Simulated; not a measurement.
# Ag4S8Fe4, PBE: a self-consistent calculation at fixed positions

Program: an electronic-structure code (development build), plane waves with its own PAW datasets. The cell is disordered. It was generated, and needn't be a real material.

## Input

Lengths are in Å, energies in eV and positions fractional. Keys for the starting density, mixing and convergence are left out.

```yaml
crystal:
  lattice:
    - [6.955003, -0.770248, -0.486898]
    - [-0.430631, 6.951063, -0.041782]
    - [0.721318, 0.17086, 6.999284]
  atoms:
    - { symbol: Ag, position: [0.997858, 0.05618, 0.439533] }
    - { symbol: Ag, position: [0.419904, 0.20457, 0.952177] }
    - { symbol: Ag, position: [0.610616, 0.664566, 0.625138] }
    - { symbol: Ag, position: [0.175936, 0.813864, 0.736483] }
    - { symbol: S, position: [0.865307, 0.395003, 0.569166] }
    - { symbol: S, position: [0.206153, 0.41699, 0.69463] }
    - { symbol: S, position: [0.317696, 0.575803, 0.00788] }
    - { symbol: S, position: [0.723292, 0.172243, 0.197856] }
    - { symbol: S, position: [0.931633, 0.507574, 0.938827] }
    - { symbol: S, position: [0.047148, 0.813322, 0.128595] }
    - { symbol: S, position: [0.756989, 0.537093, 0.262365] }
    - { symbol: S, position: [0.674967, 0.068533, 0.688529] }
    - { symbol: Fe, position: [0.668261, 0.818308, 0.021613] }
    - { symbol: Fe, position: [0.385696, 0.874476, 0.320992] }
    - { symbol: Fe, position: [0.988795, 0.129304, 0.915494] }
    - { symbol: Fe, position: [0.464849, 0.271931, 0.462138] }
kpoints:
  mp_grid: { grid: [3, 3, 3], shift: [0.5, 0.0, 0.0] }
magnetization:
  spin_polarized: false
scf:
  occupations: { method: fermi_dirac }
  lower_state_search: "off"
hamiltonian:
  pseudopotentials: { kind: paw }
  xc: pbe
basis:
  ecutwfc: 420
```

## Result

- Free energy: -55484.3044 eV per cell, -3467.7690 eV per atom (its zero depends on the PAW datasets)
- Energy extrapolated to zero smearing: -55483.7536 eV per cell
- Valence electrons: 188
- k-points at the start of the run: 14
- Spin: not polarised

Electrons near each atom are the smooth valence density's integral over a sphere (radii in Å: Ag 1.40, S 1.32, Fe 1.40). The spheres may overlap, only waves up to 11 Å⁻¹ are summed, and the values aren't ionic charges.

| Atom | Electrons |
|---|---|
| Ag 1 | 17.83 |
| Ag 2 | 17.82 |
| Ag 3 | 17.84 |
| Ag 4 | 17.85 |
| S 5 | 5.07 |
| S 6 | 5.09 |
| S 7 | 5.05 |
| S 8 | 5.08 |
| S 9 | 5.07 |
| S 10 | 5.07 |
| S 11 | 5.05 |
| S 12 | 5.07 |
| Fe 13 | 15.01 |
| Fe 14 | 14.89 |
| Fe 15 | 15.03 |
| Fe 16 | 14.97 |

Long-wave Fourier components of the smooth valence density, as its integral over the cell times exp(-iG·r), in electrons:

| h k l | d, Å | Re | Im |
|---|---|---|---|
| 0 0 1 | 7.034 | -0.29 | 16.8 |
| 1 0 0 | 6.908 | -12.3 | -2.06 |
| 0 1 0 | 6.862 | 29.9 | 2.98 |
| 1 -1 0 | 5.347 | 17.7 | -5.82 |
| 1 0 1 | 5.011 | 12.0 | 9.24 |
| 0 1 1 | 4.955 | -0.22 | -10.0 |
| 0 1 -1 | 4.870 | 8.74 | 9.56 |
| 1 0 -1 | 4.851 | -2.44 | -7.41 |
| 1 1 0 | 4.499 | 12.1 | -13.2 |
| 1 -1 1 | 4.281 | -4.80 | 15.7 |
| 1 -1 -1 | 4.233 | -1.96 | 0.22 |
| 1 1 1 | 3.847 | -24.6 | 18.8 |
| 1 1 -1 | 3.735 | -19.0 | 8.62 |
| 0 0 2 | 3.517 | 25.9 | 14.3 |

This state isn't known to be the ground state.
